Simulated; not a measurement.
# O6CoReSr2, a composed functional: a self-consistent calculation at fixed positions

Program: an electronic-structure code (development build), plane waves with its own PAW datasets. The cell is strained, with displaced atoms. It was generated, and needn't be a real material.

## Input

Lengths are in Å, energies in eV and positions fractional. Keys for the starting density, mixing and convergence are left out.

```yaml
crystal:
  lattice:
    - [0.085948, 5.41466, -0.152942]
    - [5.570815, 0.085948, -0.099952]
    - [2.899814, 2.859607, -3.918199]
  atoms:
    - { symbol: O, position: [0.263647, 0.31371, 0.990614] }
    - { symbol: O, position: [0.288681, 0.777405, 0.986147] }
    - { symbol: O, position: [0.771109, 0.728994, 0.991389] }
    - { symbol: O, position: [0.68911, 0.223785, 0.992085] }
    - { symbol: Co, position: [0.018334, 0.005744, 0.998259] }
    - { symbol: Re, position: [0.47015, 0.488537, 0.02992] }
    - { symbol: Sr, position: [0.743034, 0.229185, 0.514322] }
    - { symbol: Sr, position: [0.234961, 0.74122, 0.494398] }
    - { symbol: O, position: [0.243445, 0.264015, 0.503528] }
    - { symbol: O, position: [0.730019, 0.750905, 0.56222] }
kpoints:
  mp_grid: { grid: [4, 4, 5], shift: [0.5, 0.0, 0.0] }
magnetization:
  spin_polarized: false
scf:
  occupations: { method: methfessel_paxton, width: 0.0174 }
  lower_state_search: "off"
hamiltonian:
  pseudopotentials: { kind: paw }
  xc:
    exchange: { pbe: { weight: 1.0, kappa: 1.143, mu: 0.1957 } }
    correlation: { pbe: { weight: 1.0, beta: 0.0392 } }
basis:
  ecutwfc: 420
```

## Result

- Free energy: -26484.6432 eV per cell, -2648.4643 eV per atom (its zero depends on the PAW datasets)
- Energy extrapolated to zero smearing: -26484.6433 eV per cell
- Valence electrons: 88
- k-points at the start of the run: 40
- Spin: not polarised

Electrons near each atom are the smooth valence density's integral over a sphere (radii in Å: O 0.95, Co 1.39, Re 1.40, Sr 1.40). The spheres may overlap, only waves up to 11 Å⁻¹ are summed, and the values aren't ionic charges.

| Atom | Electrons |
|---|---|
| O 1 | 5.98 |
| O 2 | 5.87 |
| O 3 | 5.74 |
| O 4 | 5.79 |
| Co 5 | 17.07 |
| Re 6 | 16.09 |
| Sr 7 | 8.15 |
| Sr 8 | 8.14 |
| O 9 | 5.86 |
| O 10 | 5.89 |

Long-wave Fourier components of the smooth valence density, as its integral over the cell times exp(-iG·r), in electrons:

| h k l | d, Å | Re | Im |
|---|---|---|---|
| 0 1 1 | 4.562 | 1.36 | 1.66 |
| 1 0 1 | 4.521 | -1.95 | -1.75 |
| 0 1 0 | 4.410 | 2.82 | -0.77 |
| 1 0 0 | 4.287 | 0.77 | -3.74 |
| 1 1 1 | 3.937 | 21.2 | -1.56 |
| 1 -1 0 | 3.822 | 21.5 | 1.13 |
| 0 0 1 | 3.785 | 22.2 | 1.94 |
| 1 1 2 | 2.823 | 19.7 | 4.22 |
| 0 2 1 | 2.783 | 20.6 | -1.22 |
| 1 -1 1 | 2.710 | 18.7 | -1.67 |
| 2 0 1 | 2.703 | 20.0 | -0.78 |
| 1 -1 -1 | 2.669 | 18.5 | -1.94 |
| 1 1 0 | 2.643 | 17.4 | 3.43 |
| 1 2 2 | 2.420 | 10.4 | -1.08 |

This state isn't known to be the ground state.
